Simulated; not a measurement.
# Ag4Sn2, BLYP: a self-consistent calculation at fixed positions

Program: an electronic-structure code (development build), plane waves with its own PAW datasets. The cell is a known structure type with other elements put in, then strained and with its atoms displaced. It was generated, and needn't be a real material.

## Input

Lengths are in Å, energies in eV and positions fractional. Keys for the starting density, mixing and convergence are left out.

```yaml
crystal:
  lattice:
    - [2.281562, 3.95533, 0.126802]
    - [-2.388407, 4.017017, 0.156037]
    - [-0.035624, 0.198985, 5.649789]
  atoms:
    - { symbol: Ag, position: [0.366967, 0.295421, 0.245139] }
    - { symbol: Ag, position: [0.682636, 0.632852, 0.761667] }
    - { symbol: Ag, position: [0.0157, 0.993749, 0.984629] }
    - { symbol: Ag, position: [0.002563, 0.035621, 0.49064] }
    - { symbol: Sn, position: [0.304362, 0.321094, 0.762875] }
    - { symbol: Sn, position: [0.600298, 0.738152, 0.252092] }
kpoints:
  mp_grid: { grid: [5, 5, 3], shift: [0.5, 0.0, 0.5] }
magnetization:
  spin_polarized: false
scf:
  occupations: { method: fermi_dirac }
  lower_state_search: "off"
hamiltonian:
  pseudopotentials: { kind: paw }
  xc: blyp
basis:
  ecutwfc: 420
```

## Result

- Free energy: -42500.1307 eV per cell, -7083.3551 eV per atom (its zero depends on the PAW datasets)
- Energy extrapolated to zero smearing: -42500.1047 eV per cell
- Valence electrons: 104
- k-points at the start of the run: 38
- Spin: not polarised

Electrons near each atom are the smooth valence density's integral over a sphere (radii in Å: Ag 1.40, Sn 1.40). The spheres may overlap, only waves up to 11 Å⁻¹ are summed, and the values aren't ionic charges.

| Atom | Electrons |
|---|---|
| Ag 1 | 18.47 |
| Ag 2 | 18.35 |
| Ag 3 | 18.24 |
| Ag 4 | 18.20 |
| Sn 5 | 12.52 |
| Sn 6 | 12.63 |

Long-wave Fourier components of the smooth valence density, as its integral over the cell times exp(-iG·r), in electrons:

| h k l | d, Å | Re | Im |
|---|---|---|---|
| 0 0 1 | 5.639 | 2.47 | 0.55 |
| 0 1 0 | 4.073 | 10.2 | -5.07 |
| 1 0 0 | 3.982 | 2.17 | -2.69 |
| 1 1 0 | 3.978 | 3.24 | -6.80 |
| 0 1 1 | 3.376 | -7.22 | -4.87 |
| 1 1 1 | 3.364 | 9.24 | 3.14 |
| 1 0 1 | 3.293 | -9.53 | 6.95 |
| 0 1 -1 | 3.232 | 5.55 | 10.8 |
| 1 0 -1 | 3.214 | 7.60 | -9.27 |
| 1 1 -1 | 3.148 | -10.4 | 1.72 |
| 0 0 2 | 2.820 | -15.5 | 6.21 |
| 1 1 2 | 2.381 | 39.2 | 0.55 |
| 0 1 2 | 2.369 | 32.1 | 1.62 |
| 1 -1 0 | 2.334 | 48.9 | -1.42 |

This state isn't known to be the ground state.
